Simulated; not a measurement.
# Sb3Y, a composed functional: a self-consistent calculation at fixed positions

Program: an electronic-structure code (development build), plane waves with its own PAW datasets. The cell is a known structure type with other elements put in, at an estimated volume. It was generated, and needn't be a real material.

## Input

Lengths are in Å, energies in eV and positions fractional. Keys for the starting density, mixing and convergence are left out.

```yaml
crystal:
  lattice:
    - [4.68435, 0.0, 0.0]
    - [0.0, 4.68435, 0.0]
    - [0.0, 0.0, 4.68435]
  atoms:
    - { symbol: Sb, position: [0.0, 0.5, 0.5] }
    - { symbol: Sb, position: [0.5, 0.0, 0.5] }
    - { symbol: Sb, position: [0.5, 0.5, 0.0] }
    - { symbol: "Y", position: [0.0, 0.0, 0.0] }
kpoints:
  mp_grid: { grid: [4, 4, 4], shift: [0.0, 0.0, 0.0] }
magnetization:
  spin_polarized: false
scf:
  occupations: { method: tetrahedron }
  lower_state_search: "off"
hamiltonian:
  pseudopotentials: { kind: paw }
  xc: { exchange: r2scan, correlation: pbe }
basis:
  ecutwfc: 500
```

## Result

- Free energy: -23356.8376 eV per cell, -5839.2094 eV per atom (its zero depends on the PAW datasets)
- Valence electrons: 56
- k-points at the start of the run: 10
- Spin: not polarised

Electrons near each atom are the smooth valence density's integral over a sphere (radii in Å: Sb 1.40, Y 1.40). The spheres may overlap, only waves up to 11 Å⁻¹ are summed, and the values aren't ionic charges.

| Atom | Electrons |
|---|---|
| Sb 1 | 13.10 |
| Sb 2 | 13.10 |
| Sb 3 | 13.10 |
| Y 4 | 8.77 |

Long-wave Fourier components of the smooth valence density, as its integral over the cell times exp(-iG·r), in electrons:

| h k l | d, Å | Re | Im |
|---|---|---|---|
| 0 0 1 | 4.684 | -4.08 | 0.00 |
| 0 1 0 | 4.684 | -4.08 | 0.00 |
| 1 0 0 | 4.684 | -4.08 | 0.00 |
| 0 1 1 | 3.312 | -3.93 | 0.00 |
| 0 1 -1 | 3.312 | -3.93 | 0.00 |
| 1 0 1 | 3.312 | -3.93 | 0.00 |
| 1 0 -1 | 3.312 | -3.93 | 0.00 |
| 1 1 0 | 3.312 | -3.93 | 0.00 |
| 1 -1 0 | 3.312 | -3.93 | 0.00 |
| 1 1 1 | 2.704 | 28.8 | 0.00 |
| 1 1 -1 | 2.704 | 28.8 | 0.00 |
| 1 -1 1 | 2.704 | 28.8 | 0.00 |
| 1 -1 -1 | 2.704 | 28.8 | 0.00 |
| 0 0 2 | 2.342 | 24.7 | 0.00 |

This state isn't known to be the ground state.
